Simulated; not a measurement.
# Rb2SrF6V, a composed functional: a self-consistent calculation at fixed positions

Program: an electronic-structure code (development build), plane waves with its own PAW datasets. The cell is a known structure type with other elements put in, at an estimated volume. It was generated, and needn't be a real material.

## Input

Lengths are in Å, energies in eV and positions fractional. Keys for the starting density, mixing and convergence are left out.

```yaml
crystal:
  lattice:
    - [0.0, 4.442356, 4.442356]
    - [4.442356, 0.0, 4.442356]
    - [4.442356, 4.442356, 0.0]
  atoms:
    - { symbol: Rb, position: [0.25, 0.25, 0.25] }
    - { symbol: Rb, position: [0.75, 0.75, 0.75] }
    - { symbol: Sr, position: [0.5, 0.5, 0.5] }
    - { symbol: F, position: [0.78, 0.22, 0.22] }
    - { symbol: F, position: [0.22, 0.78, 0.22] }
    - { symbol: F, position: [0.22, 0.78, 0.78] }
    - { symbol: F, position: [0.78, 0.22, 0.78] }
    - { symbol: F, position: [0.22, 0.22, 0.78] }
    - { symbol: F, position: [0.78, 0.78, 0.22] }
    - { symbol: V, position: [0.0, 0.0, 0.0] }
kpoints:
  mp_grid: { grid: [4, 4, 4], shift: [0.0, 0.0, 0.0] }
magnetization:
  spin_polarized: false
scf:
  occupations: { method: fermi_dirac, width: 0.1389 }
  lower_state_search: "off"
hamiltonian:
  pseudopotentials: { kind: paw }
  xc: { exchange: { b88: 0.64, rpbe: 0.36 }, correlation: lyp }
basis:
  ecutwfc: 420
```

## Result

- Free energy: -17906.3655 eV per cell, -1790.6365 eV per atom (its zero depends on the PAW datasets)
- Energy extrapolated to zero smearing: -17906.0683 eV per cell
- Valence electrons: 83
- k-points at the start of the run: 8
- Spin: not polarised

Electrons near each atom are the smooth valence density's integral over a sphere (radii in Å: Rb 1.40, Sr 1.40, F 0.96, V 1.40). The spheres may overlap, only waves up to 11 Å⁻¹ are summed, and the values aren't ionic charges.

| Atom | Electrons |
|---|---|
| Rb 1 | 7.45 |
| Rb 2 | 7.45 |
| Sr 3 | 8.06 |
| F 4 | 6.74 |
| F 5 | 6.74 |
| F 6 | 6.74 |
| F 7 | 6.74 |
| F 8 | 6.74 |
| F 9 | 6.74 |
| V 10 | 13.04 |

Long-wave Fourier components of the smooth valence density, as its integral over the cell times exp(-iG·r), in electrons:

| h k l | d, Å | Re | Im |
|---|---|---|---|
| 0 0 1 | 5.130 | 11.0 | 0.00 |
| 0 1 0 | 5.130 | 11.0 | 0.00 |
| 1 0 0 | 5.130 | 11.0 | 0.00 |
| 1 1 1 | 5.130 | 11.0 | 0.00 |
| 0 1 1 | 4.442 | 18.5 | 0.00 |
| 1 0 1 | 4.442 | 18.5 | 0.00 |
| 1 1 0 | 4.442 | 18.5 | 0.00 |
| 1 2 1 | 3.141 | 12.6 | 0.00 |
| 2 1 1 | 3.141 | 12.6 | 0.00 |
| 0 1 -1 | 3.141 | 12.6 | 0.00 |
| 1 0 -1 | 3.141 | 12.6 | 0.00 |
| 1 1 2 | 3.141 | 12.6 | 0.00 |
| 1 -1 0 | 3.141 | 12.6 | 0.00 |
| 0 1 2 | 2.679 | 1.97 | 0.00 |

This state isn't known to be the ground state.
